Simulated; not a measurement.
# RbCsSe6Tb2Zn2, PBE: a self-consistent calculation at fixed positions

Program: an electronic-structure code (development build), plane waves with its own PAW datasets. The cell is a crystal's, with a point defect. It was generated, and needn't be a real material.

## Input

Lengths are in Å, energies in eV and positions fractional. Keys for the starting density, mixing and convergence are left out.

```yaml
crystal:
  lattice:
    - [3.949046, 0.015923, 0.175177]
    - [1.94425, -7.968212, 0.254341]
    - [-0.462624, 0.231635, -11.1239]
  atoms:
    - { symbol: Rb, position: [0.784091, 0.511692, 0.748162] }
    - { symbol: Cs, position: [0.295313, 0.480364, 0.247159] }
    - { symbol: Se, position: [0.065815, 0.887503, 0.748887] }
    - { symbol: Se, position: [0.93844, 0.112338, 0.250884] }
    - { symbol: Tb, position: [0.051772, 0.98696, 0.994659] }
    - { symbol: Tb, position: [0.939979, 0.013912, 0.511342] }
    - { symbol: Se, position: [0.372306, 0.238431, 0.932492] }
    - { symbol: Se, position: [0.608404, 0.763931, 0.43445] }
    - { symbol: Se, position: [0.622695, 0.762678, 0.058376] }
    - { symbol: Se, position: [0.389114, 0.250058, 0.552051] }
    - { symbol: Zn, position: [0.41464, 0.100434, 0.749304] }
    - { symbol: Zn, position: [0.543338, 0.930261, 0.241371] }
kpoints:
  mp_grid: { grid: [5, 3, 2], shift: [0.0, 0.0, 0.5] }
magnetization:
  spin_polarized: false
scf:
  occupations: { method: fermi_dirac }
  lower_state_search: "off"
hamiltonian:
  pseudopotentials: { kind: paw }
  xc: pbe
basis:
  ecutwfc: 420
```

## Result

- Free energy: -68283.0615 eV per cell, -5690.2551 eV per atom (its zero depends on the PAW datasets)
- Energy extrapolated to zero smearing: -68282.2221 eV per cell
- Valence electrons: 176
- k-points at the start of the run: 15
- Spin: not polarised

Electrons near each atom are the smooth valence density's integral over a sphere (radii in Å: Rb 1.40, Cs 1.40, Se 1.40, Tb 1.40, Zn 1.40). The spheres may overlap, only waves up to 11 Å⁻¹ are summed, and the values aren't ionic charges.

| Atom | Electrons |
|---|---|
| Rb 1 | 7.45 |
| Cs 2 | 6.70 |
| Se 3 | 15.11 |
| Se 4 | 15.12 |
| Tb 5 | 16.90 |
| Tb 6 | 16.91 |
| Se 7 | 15.13 |
| Se 8 | 15.04 |
| Se 9 | 15.15 |
| Se 10 | 15.12 |
| Zn 11 | 11.39 |
| Zn 12 | 11.40 |

Long-wave Fourier components of the smooth valence density, as its integral over the cell times exp(-iG·r), in electrons:

| h k l | d, Å | Re | Im |
|---|---|---|---|
| 0 0 1 | 11.085 | 0.17 | 1.66 |
| 0 1 0 | 7.971 | 65.2 | -2.33 |
| 0 1 -1 | 6.605 | -11.4 | 4.12 |
| 0 1 1 | 6.346 | 13.8 | 3.49 |
| 0 0 2 | 5.543 | 10.1 | 0.09 |
| 0 1 -2 | 4.643 | 4.22 | 2.34 |
| 0 1 2 | 4.463 | 6.61 | 0.39 |
| 0 2 0 | 3.985 | -0.17 | 0.86 |
| 1 0 0 | 3.833 | -5.69 | -1.35 |
| 1 1 0 | 3.814 | -5.11 | -0.79 |
| 0 2 -1 | 3.802 | 4.95 | 3.74 |
| 1 1 -1 | 3.715 | 11.2 | -7.74 |
| 1 0 -1 | 3.708 | -18.6 | -13.7 |
| 0 2 1 | 3.701 | -3.53 | 2.72 |

This state isn't known to be the ground state.
